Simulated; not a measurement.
# F6Cs2Ni, PBE: a self-consistent calculation at fixed positions

Program: an electronic-structure code (development build), plane waves with its own PAW datasets. The cell is a known structure type with other elements put in, then strained and with its atoms displaced. It was generated, and needn't be a real material.

## Input

Lengths are in Å, energies in eV and positions fractional. Keys for the starting density, mixing and convergence are left out.

```yaml
crystal:
  lattice:
    - [0.038967, 4.376474, 4.335587]
    - [4.36949, 0.000134, 4.37442]
    - [4.219389, 4.265207, 0.150234]
  atoms:
    - { symbol: F, position: [0.810592, 0.19736, 0.182768] }
    - { symbol: F, position: [0.198853, 0.808243, 0.194236] }
    - { symbol: F, position: [0.19346, 0.8321, 0.80185] }
    - { symbol: F, position: [0.803068, 0.199897, 0.800865] }
    - { symbol: F, position: [0.184247, 0.18732, 0.815303] }
    - { symbol: F, position: [0.799017, 0.805997, 0.202837] }
    - { symbol: Cs, position: [0.254608, 0.259248, 0.24552] }
    - { symbol: Cs, position: [0.749379, 0.75749, 0.735582] }
    - { symbol: Ni, position: [0.994807, 0.009108, 0.989754] }
kpoints:
  mp_grid: { grid: [4, 4, 4], shift: [0.0, 0.5, 0.0] }
magnetization:
  spin_polarized: false
scf:
  occupations: { method: fermi_dirac }
  lower_state_search: "off"
hamiltonian:
  pseudopotentials: { kind: paw }
  xc: pbe
basis:
  ecutwfc: 420
```

## Result

- Free energy: -22031.8843 eV per cell, -2447.9871 eV per atom (its zero depends on the PAW datasets)
- Energy extrapolated to zero smearing: -22031.8843 eV per cell
- Valence electrons: 78
- k-points at the start of the run: 32
- Spin: not polarised

Electrons near each atom are the smooth valence density's integral over a sphere (radii in Å: F 0.96, Cs 1.40, Ni 1.38). The spheres may overlap, only waves up to 11 Å⁻¹ are summed, and the values aren't ionic charges.

| Atom | Electrons |
|---|---|
| F 1 | 6.84 |
| F 2 | 6.73 |
| F 3 | 6.91 |
| F 4 | 6.80 |
| F 5 | 6.88 |
| F 6 | 6.77 |
| Cs 7 | 6.73 |
| Cs 8 | 6.73 |
| Ni 9 | 23.05 |

Long-wave Fourier components of the smooth valence density, as the integral over the cell of the density times exp(-iG·r), in electrons:

| h k l | d, Å | Re | Im |
|---|---|---|---|
| 1 1 1 | 5.027 | 30.6 | 0.31 |
| 0 1 0 | 5.027 | 30.0 | -1.35 |
| 1 0 0 | 4.965 | 28.8 | 0.69 |
| 0 0 1 | 4.797 | 28.5 | 0.94 |
| 1 0 1 | 4.319 | 20.0 | 1.29 |
| 1 1 0 | 4.276 | 20.6 | -2.10 |
| 0 1 1 | 4.271 | 21.2 | -0.15 |
| 1 2 1 | 3.091 | 15.5 | -0.28 |
| 2 1 1 | 3.080 | 13.7 | -0.28 |
| 1 -1 0 | 3.078 | 14.2 | 1.01 |
| 0 1 -1 | 2.998 | 13.2 | -4.09 |
| 1 1 2 | 2.997 | 13.7 | 1.33 |
| 1 0 -1 | 2.956 | 13.6 | -1.47 |
| 2 0 1 | 2.627 | 11.3 | 1.85 |

This state isn't known to be the ground state. Spin polarisation was switched off, and a magnetic state may lie much lower.
